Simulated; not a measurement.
# Fe2V2O8, PBE +U: a self-consistent calculation at fixed positions

Program: an electronic-structure code (development build), plane waves with its own PAW datasets. The cell is a known structure type with other elements put in, at an estimated volume. It was generated, and needn't be a real material.

## Input

Lengths are in Å, energies in eV and positions fractional. Keys for the starting density, mixing and convergence are left out.

```yaml
crystal:
  lattice:
    - [0.0, 3.70269931, 0.0]
    - [6.04253725, -1.85134965, 0.0]
    - [1.95029418, 0.0, -6.14810031]
  atoms:
    - { symbol: Fe, position: [0.1947, 0.3894, 0.2012], spin: 4.0 }
    - { symbol: Fe, position: [0.8053, 0.6106, 0.7988], spin: 4.0 }
    - { symbol: V, position: [0.1023, 0.2046, 0.7709], spin: 2.0 }
    - { symbol: V, position: [0.8977, 0.7954, 0.2291], spin: 2.0 }
    - { symbol: O, position: [0.262, 0.524, 0.854] }
    - { symbol: O, position: [0.738, 0.476, 0.146] }
    - { symbol: O, position: [0.362, 0.724, 0.201] }
    - { symbol: O, position: [0.638, 0.276, 0.799] }
    - { symbol: O, position: [0.058, 0.116, 0.131] }
    - { symbol: O, position: [0.942, 0.884, 0.869] }
    - { symbol: O, position: [0.135, 0.27, 0.489] }
    - { symbol: O, position: [0.865, 0.73, 0.511] }
kpoints:
  mp_grid: { grid: [5, 3, 3], shift: [0.5, 0.5, 0.5] }
magnetization:
  spin_polarized: true
scf:
  occupations: { method: fermi_dirac, width: 0.0564 }
hamiltonian:
  pseudopotentials: { kind: paw }
  xc: pbe
  hubbard:
    projectors: all-electron-ortho-atomic
    sites:
      - { species: Fe, l: d, u_eff: 2.39 }
      - { species: V, l: d, u_eff: 5.53 }
basis:
  ecutwfc: 420
```

## Result

- Free energy: -19312.5766 eV per cell, -1609.3814 eV per atom (its zero depends on the PAW datasets)
- Energy extrapolated to zero smearing: -19312.5587 eV per cell
- Valence electrons: 106
- k-points at the start of the run: 23
- Spin: collinear
- Total spin moment of the cell: about 10.0 μB

Electrons near each atom are the smooth valence density's integral over a sphere (radii in Å: Fe 1.40, V 1.40, O 0.95). The spheres may overlap, only waves up to 11 Å⁻¹ are summed, and the values aren't ionic charges. The spin moments are the program's own, from other spheres that don't overlap.

| Atom | Electrons | Spin moment, μB |
|---|---|---|
| Fe 1 | 16.62 | 3.28 |
| Fe 2 | 16.62 | 3.28 |
| V 3 | 13.34 | 0.88 |
| V 4 | 13.34 | 0.88 |
| O 5 | 5.71 | 0.07 |
| O 6 | 5.71 | 0.07 |
| O 7 | 5.72 | -0.10 |
| O 8 | 5.72 | -0.10 |
| O 9 | 5.73 | -0.01 |
| O 10 | 5.73 | -0.01 |
| O 11 | 5.76 | 0.02 |
| O 12 | 5.76 | 0.02 |

Long-wave Fourier components of the smooth valence density, as the integral over the cell of the density times exp(-iG·r), in electrons:

| h k l | d, Å | Re | Im |
|---|---|---|---|
| 0 0 1 | 6.148 | 18.3 | 0.00 |
| 0 1 0 | 5.760 | -21.4 | 0.00 |
| 0 1 1 | 5.030 | 0.56 | 0.00 |
| 0 1 -1 | 3.684 | -10.3 | 0.00 |
| 1 -1 0 | 3.525 | 31.0 | 0.00 |
| 1 0 0 | 3.525 | 31.0 | 0.00 |
| 1 0 1 | 3.188 | -11.3 | 0.00 |
| 1 -1 -1 | 3.188 | -11.3 | 0.00 |
| 0 1 2 | 3.134 | 6.46 | 0.00 |
| 0 0 2 | 3.074 | -35.8 | 0.00 |
| 0 2 1 | 2.976 | 33.7 | 0.00 |
| 1 -1 1 | 2.943 | 14.0 | 0.00 |
| 1 0 -1 | 2.943 | 14.0 | 0.00 |
| 0 2 0 | 2.880 | -16.8 | 0.00 |

This state isn't known to be the ground state.
